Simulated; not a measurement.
# Pt4Si4Nd2, LDA: a self-consistent calculation at fixed positions

Program: an electronic-structure code (development build), plane waves with its own PAW datasets. The cell is a known structure type with other elements put in, at an estimated volume. It was generated, and needn't be a real material.

## Input

Lengths are in Å, energies in eV and positions fractional. Keys for the starting density, mixing and convergence are left out.

```yaml
crystal:
  lattice:
    - [4.21634008, 0.0, 0.0]
    - [0.0, 4.21634008, 0.0]
    - [0.0, 0.0, 9.89121433]
  atoms:
    - { symbol: Pt, position: [0.0, 0.0, 0.0] }
    - { symbol: Pt, position: [0.5, 0.5, 0.0] }
    - { symbol: Si, position: [0.0, 0.0, 0.5] }
    - { symbol: Si, position: [0.5, 0.5, 0.5] }
    - { symbol: Pt, position: [0.0, 0.5, 0.376] }
    - { symbol: Pt, position: [0.5, 0.0, 0.624] }
    - { symbol: Si, position: [0.0, 0.5, 0.131] }
    - { symbol: Si, position: [0.5, 0.0, 0.869] }
    - { symbol: Nd, position: [0.0, 0.5, 0.744], spin: 3.0 }
    - { symbol: Nd, position: [0.5, 0.0, 0.256], spin: 3.0 }
kpoints:
  mp_grid: { grid: [4, 4, 2], shift: [0.5, 0.5, 0.5] }
magnetization:
  spin_polarized: true
scf:
  occupations: { method: fermi_dirac, width: 0.0375 }
hamiltonian:
  pseudopotentials: { kind: paw }
  xc: lda
basis:
  ecutwfc: 420
```

## Result

- Free energy: -65713.1877 eV per cell, -6571.3188 eV per atom (its zero depends on the PAW datasets)
- Energy extrapolated to zero smearing: -65713.1389 eV per cell
- Valence electrons: 116
- k-points at the start of the run: 16 (the crystal's symmetry wasn't imposed)
- Spin: collinear
- Total spin moment of the cell: about 6.8 μB

Electrons near each atom are the smooth valence density's integral over a sphere (radii in Å: Pt 1.40, Si 1.40, Nd 1.40). The spheres may overlap, only waves up to 11 Å⁻¹ are summed, and the values aren't ionic charges. The spin moments are the program's own, from other spheres that don't overlap.

| Atom | Electrons | Spin moment, μB |
|---|---|---|
| Pt 1 | 17.19 | 0.01 |
| Pt 2 | 17.19 | 0.01 |
| Si 3 | 3.75 | 0.00 |
| Si 4 | 3.75 | 0.00 |
| Pt 5 | 17.38 | -0.01 |
| Pt 6 | 17.38 | -0.01 |
| Si 7 | 3.78 | 0.00 |
| Si 8 | 3.78 | 0.00 |
| Nd 9 | 11.57 | 3.24 |
| Nd 10 | 11.57 | 3.24 |

Long-wave Fourier components of the smooth valence density, as its integral over the cell times exp(-iG·r), in electrons:

| h k l | d, Å | Re | Im |
|---|---|---|---|
| 0 0 1 | 9.891 | 6.63 | 0.00 |
| 0 0 2 | 4.946 | 14.1 | 0.00 |
| 0 1 1 | 3.879 | 0.00 | 4.07 |
| 0 1 -1 | 3.879 | 0.00 | -4.07 |
| 1 0 1 | 3.879 | 0.01 | -4.07 |
| 1 0 -1 | 3.879 | -0.01 | 4.07 |
| 0 0 3 | 3.297 | 36.7 | 0.00 |
| 0 1 2 | 3.209 | 0.00 | -19.4 |
| 0 1 -2 | 3.209 | 0.00 | 19.4 |
| 1 0 2 | 3.209 | 0.00 | 19.4 |
| 1 0 -2 | 3.209 | 0.00 | -19.4 |
| 1 1 0 | 2.981 | -12.9 | 0.00 |
| 1 -1 0 | 2.981 | -12.9 | 0.00 |
| 1 1 1 | 2.854 | 32.8 | 0.00 |

This state isn't known to be the ground state. An open f shell has many self-consistent states, and a run often ends in a higher one.
